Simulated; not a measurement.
# Li4Er2Te2O12Br, r2SCAN: a self-consistent calculation at fixed positions

Program: an electronic-structure code (development build), plane waves with its own PAW datasets. The cell is a crystal's, with a point defect. It was generated, and needn't be a real material.

## Input

Lengths are in Å, energies in eV and positions fractional. Keys for the starting density, mixing and convergence are left out.

```yaml
crystal:
  lattice:
    - [5.438734, 2.983065, -4.836061]
    - [-2.863509, 4.893366, 0.109403]
    - [2.736486, 1.670524, 4.97104]
  atoms:
    - { symbol: Li, position: [0.21042, 0.492101, 0.104699] }
    - { symbol: Li, position: [0.702226, 0.962477, 0.595633] }
    - { symbol: Li, position: [0.221308, 0.983873, 0.542604] }
    - { symbol: Li, position: [0.747013, 0.507428, 0.015009] }
    - { symbol: Er, position: [0.009074, 0.993239, 0.981729], spin: 3.0 }
    - { symbol: Er, position: [0.501707, 0.501233, 0.483418], spin: -3.0 }
    - { symbol: Te, position: [0.004305, 0.505375, 0.496816] }
    - { symbol: Te, position: [0.513042, 0.979946, 0.960067] }
    - { symbol: O, position: [0.466895, 0.816926, 0.717563] }
    - { symbol: O, position: [0.943061, 0.32092, 0.192252] }
    - { symbol: O, position: [0.211509, 0.359867, 0.49465] }
    - { symbol: O, position: [0.734271, 0.862318, 0.971891] }
    - { symbol: O, position: [0.074178, 0.824847, 0.317612] }
    - { symbol: O, position: [0.583223, 0.312252, 0.79879] }
    - { symbol: O, position: [0.244425, 0.121395, 0.984512] }
    - { symbol: O, position: [0.752969, 0.639298, 0.487139] }
    - { symbol: O, position: [0.45288, 0.667216, 0.189419] }
    - { symbol: O, position: [0.928711, 0.142051, 0.627826] }
    - { symbol: O, position: [0.081055, 0.703564, 0.76716] }
    - { symbol: O, position: [0.5536, 0.171522, 0.298283] }
    - { symbol: Br, position: [0.44443, 0.396619, 0.005754] }
kpoints:
  mp_grid: { grid: [3, 3, 3], shift: [0.0, 0.0, 0.5] }
magnetization:
  spin_polarized: true
scf:
  occupations: { method: fermi_dirac }
hamiltonian:
  pseudopotentials: { kind: paw }
  xc: r2scan
basis:
  ecutwfc: 500
```

## Result

- Free energy: -48621.4576 eV per cell, -2315.3075 eV per atom (its zero depends on the PAW datasets)
- Energy extrapolated to zero smearing: -48621.3850 eV per cell
- Valence electrons: 167
- k-points at the start of the run: 14
- Spin: collinear
- Total spin moment of the cell: about -2.4 μB

Electrons near each atom are the smooth valence density's integral over a sphere (radii in Å: Li 1.40, Er 1.40, Te 1.40, O 0.95, Br 1.40). The spheres may overlap, only waves up to 11 Å⁻¹ are summed, and the values aren't ionic charges. The spin moments are the program's own, from other spheres that don't overlap.

| Atom | Electrons | Spin moment, μB |
|---|---|---|
| Li 1 | 3.17 | -0.01 |
| Li 2 | 3.12 | 0.00 |
| Li 3 | 2.97 | 0.00 |
| Li 4 | 3.07 | -0.01 |
| Er 5 | 20.16 | 2.91 |
| Er 6 | 20.29 | -2.92 |
| Te 7 | 14.37 | 0.00 |
| Te 8 | 15.01 | -0.04 |
| O 9 | 5.91 | -0.05 |
| O 10 | 5.62 | 0.00 |
| O 11 | 5.78 | -0.01 |
| O 12 | 5.79 | -0.06 |
| O 13 | 5.65 | 0.02 |
| O 14 | 5.81 | -0.25 |
| O 15 | 5.71 | -0.39 |
| O 16 | 5.68 | -0.02 |
| O 17 | 5.81 | -0.13 |
| O 18 | 5.56 | 0.08 |
| O 19 | 5.68 | -0.01 |
| O 20 | 5.55 | -0.67 |
| Br 21 | 7.08 | -0.25 |

Long-wave Fourier components of the smooth valence density, as its integral over the cell times exp(-iG·r), in electrons:

| h k l | d, Å | Re | Im |
|---|---|---|---|
| 1 0 0 | 7.830 | -4.61 | -0.97 |
| 0 0 1 | 5.890 | 1.95 | 3.63 |
| 0 1 0 | 5.666 | -1.64 | 1.91 |
| 1 0 -1 | 4.922 | 4.91 | -0.35 |
| 1 -1 0 | 4.660 | 17.6 | 0.73 |
| 1 1 0 | 4.523 | 11.7 | 1.46 |
| 1 0 1 | 4.518 | -0.34 | -2.00 |
| 0 1 1 | 4.132 | 48.2 | 11.7 |
| 0 1 -1 | 4.036 | 55.1 | -13.1 |
| 2 0 0 | 3.915 | 58.5 | -12.5 |
| 1 -1 -1 | 3.790 | 3.17 | 0.74 |
| 1 1 -1 | 3.645 | 2.36 | 2.03 |
| 1 -1 1 | 3.533 | 3.01 | -3.07 |
| 1 1 1 | 3.532 | -0.46 | -1.62 |

A later search on this cell and these settings reached a state 1.3 meV per atom lower, so the state above isn't the ground state. An open f shell has many self-consistent states, and a run often ends in a higher one.
